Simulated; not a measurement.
# Na2Ge2Au2, a composed functional: a self-consistent calculation at fixed positions

Program: an electronic-structure code (development build), plane waves with its own PAW datasets. The cell is strained, with displaced atoms. It was generated, and needn't be a real material.

## Input

Lengths are in Å, energies in eV and positions fractional. Keys for the starting density, mixing and convergence are left out.

```yaml
crystal:
  lattice:
    - [-2.222162, 3.719933, 3.738277]
    - [4.648514, 0.024381, 0.096463]
    - [2.262069, 3.626724, -3.625262]
  atoms:
    - { symbol: Na, position: [0.568266, 0.604843, 0.395802] }
    - { symbol: Na, position: [0.225943, 0.731912, 0.793653] }
    - { symbol: Ge, position: [0.655245, 0.311173, 0.991391] }
    - { symbol: Ge, position: [0.995163, 0.334311, 0.361979] }
    - { symbol: Au, position: [0.243067, 0.987138, 0.216808] }
    - { symbol: Au, position: [0.802834, 0.005771, 0.798357] }
kpoints:
  mp_grid: { grid: [2, 3, 2], shift: [0, 0, 0] }
magnetization:
  spin_polarized: false
scf:
  occupations: { method: fermi_dirac, width: 0.0623 }
hamiltonian:
  pseudopotentials: { kind: paw }
  xc:
    exchange: pbe
    correlation: pbe
    exx: { coeff: 0.415, omega: 0.214 }
basis:
  ecutwfc: 420
```

## Result

The hybrid ran on the mesh above. Its free energy and density were then corrected to a 4×5×4 mesh, by adding the change that a PBE run showed between the two meshes.

- Free energy: -37875.8589 eV per cell, -6312.6431 eV per atom (its zero depends on the PAW datasets)
- Valence electrons: 84
- k-points at the start of the run: 8
- Spin: not polarised

Electrons near each atom are the smooth valence density's integral over a sphere (radii in Å: Na 1.40, Ge 1.40, Au 1.40). The spheres may overlap, only waves up to 11 Å⁻¹ are summed, and the values aren't ionic charges.

| Atom | Electrons |
|---|---|
| Na 1 | 8.35 |
| Na 2 | 8.29 |
| Ge 3 | 12.94 |
| Ge 4 | 12.84 |
| Au 5 | 17.92 |
| Au 6 | 17.93 |

Long-wave Fourier components of the smooth valence density, as its integral over the cell times exp(-iG·r), in electrons:

| h k l | d, Å | Re | Im |
|---|---|---|---|
| 1 0 0 | 5.313 | 5.29 | 5.05 |
| 0 0 1 | 5.152 | 8.24 | -6.19 |
| 0 1 0 | 4.019 | 12.3 | -7.41 |
| 0 1 1 | 3.943 | 1.66 | 0.87 |
| 1 -1 0 | 3.909 | -8.59 | 0.97 |
| 1 -1 -1 | 3.869 | 9.00 | -12.6 |
| 1 0 -1 | 3.726 | 11.5 | 5.17 |
| 1 0 1 | 3.672 | -23.3 | 5.62 |
| 1 1 0 | 2.782 | 19.1 | -10.8 |
| 1 1 1 | 2.745 | -18.8 | 23.1 |
| 0 1 -1 | 2.724 | 16.7 | -10.1 |
| 1 -1 1 | 2.678 | -20.2 | -15.9 |
| 2 -1 0 | 2.674 | -22.4 | 21.0 |
| 2 -1 -1 | 2.671 | 17.5 | -11.3 |

This state isn't known to be the ground state.
